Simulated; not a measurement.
# Sb4Y4, LDA: a self-consistent calculation at fixed positions

Program: an electronic-structure code (development build), plane waves with its own PAW datasets. The cell is disordered. It was generated, and needn't be a real material.

## Input

Lengths are in Å, energies in eV and positions fractional. Keys for the starting density, mixing and convergence are left out.

```yaml
crystal:
  lattice:
    - [7.213342, -1.492258, 0.252905]
    - [-0.358801, 6.33276, 0.353653]
    - [0.188513, 0.43224, 5.907969]
  atoms:
    - { symbol: Sb, position: [0.055267, 0.413138, 0.796353] }
    - { symbol: Sb, position: [0.432371, 0.473095, 0.94002] }
    - { symbol: Sb, position: [0.913099, 0.03223, 0.142813] }
    - { symbol: Sb, position: [0.448128, 0.60413, 0.445057] }
    - { symbol: "Y", position: [0.936281, 0.508131, 0.292219] }
    - { symbol: "Y", position: [0.263483, 0.900872, 0.900805] }
    - { symbol: "Y", position: [0.818387, 0.844502, 0.675145] }
    - { symbol: "Y", position: [0.491653, 0.127083, 0.35766] }
kpoints:
  mp_grid: { grid: [3, 3, 3], shift: [0.5, 0.0, 0.0] }
magnetization:
  spin_polarized: false
scf:
  occupations: { method: gaussian, width: 0.1554 }
  lower_state_search: "off"
hamiltonian:
  pseudopotentials: { kind: paw }
  xc: lda
basis:
  ecutwfc: 420
```

## Result

- Free energy: -40327.3838 eV per cell, -5040.9230 eV per atom (its zero depends on the PAW datasets)
- Energy extrapolated to zero smearing: -40327.3333 eV per cell
- Valence electrons: 104
- k-points at the start of the run: 14
- Spin: not polarised

Electrons near each atom are the smooth valence density's integral over a sphere (radii in Å: Sb 1.40, Y 1.40). The spheres may overlap, only waves up to 11 Å⁻¹ are summed, and the values aren't ionic charges.

| Atom | Electrons |
|---|---|
| Sb 1 | 13.14 |
| Sb 2 | 13.14 |
| Sb 3 | 13.18 |
| Sb 4 | 13.11 |
| Y 5 | 8.81 |
| Y 6 | 8.83 |
| Y 7 | 8.79 |
| Y 8 | 8.80 |

Long-wave Fourier components of the smooth valence density, as its integral over the cell times exp(-iG·r), in electrons:

| h k l | d, Å | Re | Im |
|---|---|---|---|
| 1 0 0 | 7.100 | 1.52 | -5.04 |
| 0 1 0 | 6.078 | -11.9 | 2.98 |
| 0 0 1 | 5.857 | 6.91 | 0.25 |
| 1 -1 0 | 5.371 | 10.1 | 16.7 |
| 1 0 1 | 4.723 | 21.0 | -4.07 |
| 0 1 1 | 4.559 | -0.86 | -16.7 |
| 1 0 -1 | 4.338 | 1.00 | -11.7 |
| 1 1 0 | 4.112 | 7.51 | 6.55 |
| 1 -1 -1 | 4.087 | 10.1 | -1.55 |
| 0 1 -1 | 3.943 | 7.85 | 1.53 |
| 1 -1 1 | 3.841 | -0.11 | 2.02 |
| 1 1 1 | 3.627 | 11.5 | -7.91 |
| 2 0 0 | 3.550 | 27.4 | 26.9 |
| 2 -1 0 | 3.493 | -13.9 | 13.4 |

This state isn't known to be the ground state.
